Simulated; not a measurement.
# BBa3O, a composed functional: a self-consistent calculation at fixed positions

Program: an electronic-structure code (development build), plane waves with its own PAW datasets. The cell is a known structure type with other elements put in, then strained and with its atoms displaced. It was generated, and needn't be a real material.

## Input

Lengths are in Å, energies in eV and positions fractional. Keys for the starting density, mixing and convergence are left out.

```yaml
crystal:
  lattice:
    - [5.178819, -0.002659, 0.003662]
    - [-0.002659, 5.17563, 0.001153]
    - [0.003662, 0.001153, 5.160551]
  atoms:
    - { symbol: B, position: [0.48069, 0.492748, 0.506968] }
    - { symbol: Ba, position: [0.49615, 0.028717, 0.004389] }
    - { symbol: Ba, position: [0.97986, 0.485013, 0.988164] }
    - { symbol: Ba, position: [0.998734, 0.98463, 0.487204] }
    - { symbol: O, position: [0.997687, 0.000488, 0.013187] }
kpoints:
  mp_grid: { grid: [2, 2, 2], shift: [0, 0, 0] }
magnetization:
  spin_polarized: false
scf:
  occupations: { method: gaussian, width: 0.0413 }
hamiltonian:
  pseudopotentials: { kind: paw }
  xc:
    exchange: pbe
    correlation: pbe
    exx: { coeff: 0.196, omega: 0.122 }
basis:
  ecutwfc: 420
```

## Result

The hybrid ran on the mesh above. Its free energy and density were then corrected to a 4×4×4 mesh, by adding the change that a PBE run showed between the two meshes.

- Free energy: -18582.6964 eV per cell, -3716.5393 eV per atom (its zero depends on the PAW datasets)
- Valence electrons: 39
- k-points at the start of the run: 8
- Spin: not polarised

Electrons near each atom are the smooth valence density's integral over a sphere (radii in Å: B 1.15, Ba 1.40, O 0.95). The spheres may overlap, only waves up to 11 Å⁻¹ are summed, and the values aren't ionic charges.

| Atom | Electrons |
|---|---|
| B 1 | 2.08 |
| Ba 2 | 7.43 |
| Ba 3 | 7.44 |
| Ba 4 | 7.45 |
| O 5 | 5.73 |

Long-wave Fourier components of the smooth valence density, as its integral over the cell times exp(-iG·r), in electrons:

| h k l | d, Å | Re | Im |
|---|---|---|---|
| 1 0 0 | 5.179 | 9.65 | 0.50 |
| 0 1 0 | 5.176 | 9.57 | -1.31 |
| 0 0 1 | 5.160 | 9.61 | -0.59 |
| 1 -1 0 | 3.663 | 2.33 | -1.26 |
| 1 1 0 | 3.659 | 2.38 | 0.55 |
| 1 0 1 | 3.658 | 2.17 | 0.30 |
| 0 1 1 | 3.655 | 2.29 | -2.98 |
| 0 1 -1 | 3.654 | 2.17 | -0.28 |
| 1 0 -1 | 3.653 | 2.23 | 1.14 |
| 1 -1 1 | 2.988 | -6.66 | -1.25 |
| 1 1 1 | 2.987 | -6.45 | -1.48 |
| 1 -1 -1 | 2.986 | -6.59 | 0.26 |
| 1 1 -1 | 2.983 | -6.61 | 0.02 |
| 2 0 0 | 2.589 | 12.4 | 1.10 |

This state isn't known to be the ground state.
